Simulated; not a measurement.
# K2Al2F8, r2SCAN: a self-consistent calculation at fixed positions

Program: an electronic-structure code (development build), plane waves with its own PAW datasets. The cell is strained, with displaced atoms. It was generated, and needn't be a real material.

## Input

Lengths are in Å, energies in eV and positions fractional. Keys for the starting density, mixing and convergence are left out.

```yaml
crystal:
  lattice:
    - [5.325555, 0.031285, 0.1107]
    - [0.031285, 5.192052, -0.158028]
    - [0.135155, -0.192938, 6.176413]
  atoms:
    - { symbol: K, position: [0.992904, 0.498143, 0.498597] }
    - { symbol: K, position: [0.493267, 0.003199, 0.50248] }
    - { symbol: Al, position: [0.012801, 0.98745, 0.008609] }
    - { symbol: Al, position: [0.502043, 0.50403, 0.003287] }
    - { symbol: F, position: [0.989607, 0.001247, 0.276223] }
    - { symbol: F, position: [0.485242, 0.505221, 0.718932] }
    - { symbol: F, position: [0.993294, 0.993419, 0.698655] }
    - { symbol: F, position: [0.522941, 0.515028, 0.267852] }
    - { symbol: F, position: [0.291768, 0.787023, 0.996564] }
    - { symbol: F, position: [0.208188, 0.294448, 0.014533] }
    - { symbol: F, position: [0.701075, 0.192764, 0.988448] }
    - { symbol: F, position: [0.791691, 0.706322, 0.983611] }
kpoints:
  mp_grid: { grid: [4, 4, 3], shift: [0.0, 0.5, 0.0] }
magnetization:
  spin_polarized: false
scf:
  occupations: { method: fermi_dirac, width: 0.0198 }
  lower_state_search: "off"
hamiltonian:
  pseudopotentials: { kind: paw }
  xc: r2scan
basis:
  ecutwfc: 500
```

## Result

- Free energy: -10663.4523 eV per cell, -888.6210 eV per atom (its zero depends on the PAW datasets)
- Energy extrapolated to zero smearing: -10663.4523 eV per cell
- Valence electrons: 80
- k-points at the start of the run: 24
- Spin: not polarised

Electrons near each atom are the smooth valence density's integral over a sphere (radii in Å: K 1.40, Al 1.40, F 0.96). The spheres may overlap, only waves up to 11 Å⁻¹ are summed, and the values aren't ionic charges.

| Atom | Electrons |
|---|---|
| K 1 | 7.79 |
| K 2 | 7.79 |
| Al 3 | 4.24 |
| Al 4 | 4.67 |
| F 5 | 6.83 |
| F 6 | 6.79 |
| F 7 | 6.75 |
| F 8 | 6.84 |
| F 9 | 6.84 |
| F 10 | 6.80 |
| F 11 | 6.79 |
| F 12 | 6.82 |

Long-wave Fourier components of the smooth valence density, as the integral over the cell of the density times exp(-iG·r), in electrons:

| h k l | d, Å | Re | Im |
|---|---|---|---|
| 0 0 1 | 6.163 | 10.0 | 0.35 |
| 1 0 0 | 5.322 | -0.21 | 0.94 |
| 0 1 0 | 5.184 | 0.26 | 1.20 |
| 1 0 1 | 4.117 | -1.26 | -0.80 |
| 0 1 -1 | 4.094 | -0.11 | 0.22 |
| 1 0 -1 | 3.945 | -1.55 | 0.24 |
| 0 1 1 | 3.852 | -1.64 | 0.42 |
| 1 1 0 | 3.740 | 11.8 | 0.20 |
| 1 -1 0 | 3.688 | 12.2 | 0.76 |
| 1 -1 1 | 3.273 | 5.56 | -0.12 |
| 1 1 -1 | 3.218 | 7.26 | 0.99 |
| 1 1 1 | 3.177 | 3.12 | 1.26 |
| 0 0 2 | 3.082 | 12.6 | -1.50 |
| 1 -1 -1 | 3.066 | 5.05 | 1.59 |

This state isn't known to be the ground state.
